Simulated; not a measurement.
# Cu2Ga2S4, PBE: a self-consistent calculation at fixed positions

Program: an electronic-structure code (development build), plane waves with its own PAW datasets. The cell is strained, with displaced atoms. It was generated, and needn't be a real material.

## Input

Lengths are in Å, energies in eV and positions fractional. Keys for the starting density, mixing and convergence are left out.

```yaml
crystal:
  lattice:
    - [0.010143, 5.176991, 0.000336]
    - [5.147738, 0.010143, 0.019665]
    - [2.559681, 2.593238, -5.112422]
  atoms:
    - { symbol: Cu, position: [0.996224, 0.007153, 0.991985] }
    - { symbol: Cu, position: [0.753788, 0.241599, 0.504326] }
    - { symbol: Ga, position: [0.509235, 0.488538, 0.988704] }
    - { symbol: Ga, position: [0.257673, 0.743589, 0.498836] }
    - { symbol: S, position: [0.380627, 0.384321, 0.744232] }
    - { symbol: S, position: [0.620854, 0.123668, 0.255603] }
    - { symbol: S, position: [0.86772, 0.869503, 0.749306] }
    - { symbol: S, position: [0.133887, 0.623024, 0.241938] }
kpoints:
  mp_grid: { grid: [4, 4, 4], shift: [0.5, 0.5, 0.0] }
magnetization:
  spin_polarized: false
scf:
  occupations: { method: fermi_dirac }
  lower_state_search: "off"
hamiltonian:
  pseudopotentials: { kind: paw }
  xc: pbe
basis:
  ecutwfc: 420
```

## Result

- Free energy: -24428.5710 eV per cell, -3053.5714 eV per atom (its zero depends on the PAW datasets)
- Energy extrapolated to zero smearing: -24428.5710 eV per cell
- Valence electrons: 88
- k-points at the start of the run: 32
- Spin: not polarised

Electrons near each atom are the smooth valence density's integral over a sphere (radii in Å: Cu 1.40, Ga 1.40, S 1.32). The spheres may overlap, only waves up to 11 Å⁻¹ are summed, and the values aren't ionic charges.

| Atom | Electrons |
|---|---|
| Cu 1 | 18.89 |
| Cu 2 | 19.01 |
| Ga 3 | 12.61 |
| Ga 4 | 12.54 |
| S 5 | 5.73 |
| S 6 | 5.67 |
| S 7 | 5.68 |
| S 8 | 5.59 |

Long-wave Fourier components of the smooth valence density, as the integral over the cell of the density times exp(-iG·r), in electrons:

| h k l | d, Å | Re | Im |
|---|---|---|---|
| 0 0 1 | 5.122 | -0.15 | 2.02 |
| 1 0 0 | 4.621 | 5.40 | 7.02 |
| 1 0 1 | 4.620 | 5.39 | -5.04 |
| 0 1 0 | 4.614 | 6.17 | -7.22 |
| 0 1 1 | 4.586 | 5.73 | 4.65 |
| 1 1 1 | 3.657 | -0.01 | 1.21 |
| 1 -1 0 | 3.643 | -0.02 | 2.17 |
| 1 1 0 | 2.984 | 47.2 | 10.6 |
| 1 -1 1 | 2.976 | 46.7 | 9.41 |
| 1 1 2 | 2.969 | 47.1 | -8.15 |
| 1 -1 -1 | 2.961 | 46.5 | -13.4 |
| 0 1 -1 | 2.856 | 4.68 | 4.45 |
| 1 0 -1 | 2.851 | 6.57 | -4.86 |
| 1 0 2 | 2.850 | 6.14 | 6.33 |

This state isn't known to be the ground state.
